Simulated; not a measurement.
# Hg2Na6S4, a composed functional: a self-consistent calculation at fixed positions

Program: an electronic-structure code (development build), plane waves with its own PAW datasets. The cell is a known structure type with other elements put in, at an estimated volume, with no exact symmetry. It was generated, and needn't be a real material.

## Input

Lengths are in Å, energies in eV and positions fractional. Keys for the starting density, mixing and convergence are left out.

```yaml
crystal:
  lattice:
    - [-0.02200763, 0.02144774, 7.06968424]
    - [6.56101545, 0.00710781, -0.02036029]
    - [3.2985193, 6.44087394, -3.52545785]
  atoms:
    - { symbol: Hg, position: [0.005378, 0.006506, 0.995929] }
    - { symbol: Hg, position: [0.505196, 0.02011, 0.993515] }
    - { symbol: Na, position: [0.270732, 0.52021, 0.986545] }
    - { symbol: Na, position: [0.782928, 0.502262, 0.004435] }
    - { symbol: S, position: [0.110069, 0.155061, 0.243247] }
    - { symbol: S, position: [0.849736, 0.83336, 0.746236] }
    - { symbol: S, position: [0.364151, 0.391257, 0.735275] }
    - { symbol: S, position: [0.657236, 0.579472, 0.256927] }
    - { symbol: Na, position: [0.45923, 0.788251, 0.434312] }
    - { symbol: Na, position: [0.982827, 0.238652, 0.508994] }
    - { symbol: Na, position: [0.556134, 0.205466, 0.539383] }
    - { symbol: Na, position: [0.955089, 0.769038, 0.48153] }
kpoints:
  mp_grid: { grid: [3, 3, 3], shift: [0.5, 0.0, 0.0] }
magnetization:
  spin_polarized: false
scf:
  occupations: { method: gaussian, width: 0.1517 }
  lower_state_search: "off"
hamiltonian:
  pseudopotentials: { kind: paw }
  xc: { exchange: { b88: 0.8, slater: 0.2 }, correlation: pbe }
basis:
  ecutwfc: 420
```

## Result

- Free energy: -40017.5717 eV per cell, -3334.7976 eV per atom (its zero depends on the PAW datasets)
- Energy extrapolated to zero smearing: -40017.5330 eV per cell
- Valence electrons: 118
- k-points at the start of the run: 14
- Spin: not polarised

Electrons near each atom are the smooth valence density's integral over a sphere (radii in Å: Hg 1.40, Na 1.40, S 1.32). The spheres may overlap, only waves up to 11 Å⁻¹ are summed, and the values aren't ionic charges.

| Atom | Electrons |
|---|---|
| Hg 1 | 18.62 |
| Hg 2 | 18.64 |
| Na 3 | 8.25 |
| Na 4 | 8.39 |
| S 5 | 5.33 |
| S 6 | 5.33 |
| S 7 | 5.36 |
| S 8 | 5.28 |
| Na 9 | 8.25 |
| Na 10 | 8.32 |
| Na 11 | 8.29 |
| Na 12 | 8.28 |

Long-wave Fourier components of the smooth valence density, as its integral over the cell times exp(-iG·r), in electrons:

| h k l | d, Å | Re | Im |
|---|---|---|---|
| 0 0 1 | 6.448 | 19.7 | -0.20 |
| 1 0 0 | 6.215 | 1.78 | 5.11 |
| 1 0 -1 | 6.183 | -0.37 | -3.13 |
| 0 1 1 | 5.853 | 17.3 | -0.81 |
| 0 1 0 | 5.842 | 21.3 | -2.29 |
| 1 -1 -1 | 4.824 | 2.19 | -2.55 |
| 1 1 0 | 4.794 | -0.54 | 0.84 |
| 1 -1 0 | 3.867 | 8.10 | -0.54 |
| 1 -1 -2 | 3.858 | -13.0 | 0.13 |
| 1 1 1 | 3.858 | -19.4 | -0.78 |
| 1 1 -1 | 3.837 | 18.7 | 1.43 |
| 1 0 1 | 3.683 | -0.04 | -4.26 |
| 1 0 -2 | 3.663 | 0.25 | 4.41 |
| 0 1 2 | 3.599 | 9.07 | -1.05 |

This state isn't known to be the ground state.
